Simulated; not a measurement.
# LiGaO4In, PBE: a self-consistent calculation at fixed positions

Program: an electronic-structure code (development build), plane waves with its own PAW datasets. The cell is a known structure type with other elements put in, at an estimated volume. It was generated, and needn't be a real material.

## Input

Lengths are in Å, energies in eV and positions fractional. Keys for the starting density, mixing and convergence are left out.

```yaml
crystal:
  lattice:
    - [0.0, 4.828432, 0.0]
    - [4.828432, 0.0, 0.0]
    - [2.414216, 2.414216, -3.736875]
  atoms:
    - { symbol: Li, position: [0.5, 0.5, 0.0] }
    - { symbol: Ga, position: [0.75, 0.25, 0.5] }
    - { symbol: O, position: [0.283, 0.3984, 0.743] }
    - { symbol: O, position: [0.6016, 0.026, 0.257] }
    - { symbol: O, position: [0.974, 0.8586, 0.743] }
    - { symbol: O, position: [0.1414, 0.717, 0.257] }
    - { symbol: In, position: [0.0, 0.0, 0.0] }
kpoints:
  mp_grid: { grid: [5, 5, 5], shift: [0.0, 0.0, 0.0] }
magnetization:
  spin_polarized: false
scf:
  occupations: { method: fermi_dirac }
  lower_state_search: "off"
hamiltonian:
  pseudopotentials: { kind: paw }
  xc: pbe
basis:
  ecutwfc: 420
```

## Result

- Free energy: -11846.0979 eV per cell, -1692.2997 eV per atom (its zero depends on the PAW datasets)
- Energy extrapolated to zero smearing: -11846.0349 eV per cell
- Valence electrons: 53
- k-points at the start of the run: 21
- Spin: not polarised

Electrons near each atom are the smooth valence density's integral over a sphere (radii in Å: Li 1.40, Ga 1.40, O 0.95, In 1.40). The spheres may overlap, only waves up to 11 Å⁻¹ are summed, and the values aren't ionic charges.

| Atom | Electrons |
|---|---|
| Li 1 | 2.74 |
| Ga 2 | 11.62 |
| O 3 | 5.62 |
| O 4 | 5.62 |
| O 5 | 5.62 |
| O 6 | 5.62 |
| In 7 | 13.75 |

Long-wave Fourier components of the smooth valence density, as its integral over the cell times exp(-iG·r), in electrons:

| h k l | d, Å | Re | Im |
|---|---|---|---|
| 0 1 0 | 4.056 | 10.2 | -5.00 |
| 0 1 1 | 4.056 | 10.2 | 5.00 |
| 1 0 0 | 4.056 | 10.2 | 5.00 |
| 1 0 1 | 4.056 | 10.2 | -5.00 |
| 0 0 1 | 3.737 | 0.05 | 0.00 |
| 1 1 1 | 3.414 | -0.60 | 0.00 |
| 1 -1 0 | 3.414 | -0.60 | 0.00 |
| 1 1 0 | 2.521 | 16.3 | 12.9 |
| 1 1 2 | 2.521 | 16.3 | -12.9 |
| 1 -1 1 | 2.521 | 16.3 | 12.9 |
| 1 -1 -1 | 2.521 | 16.3 | -12.9 |
| 0 2 1 | 2.414 | 5.69 | 0.00 |
| 2 0 1 | 2.414 | 5.69 | 0.00 |
| 0 1 2 | 2.214 | 1.64 | -10.6 |

This state isn't known to be the ground state.
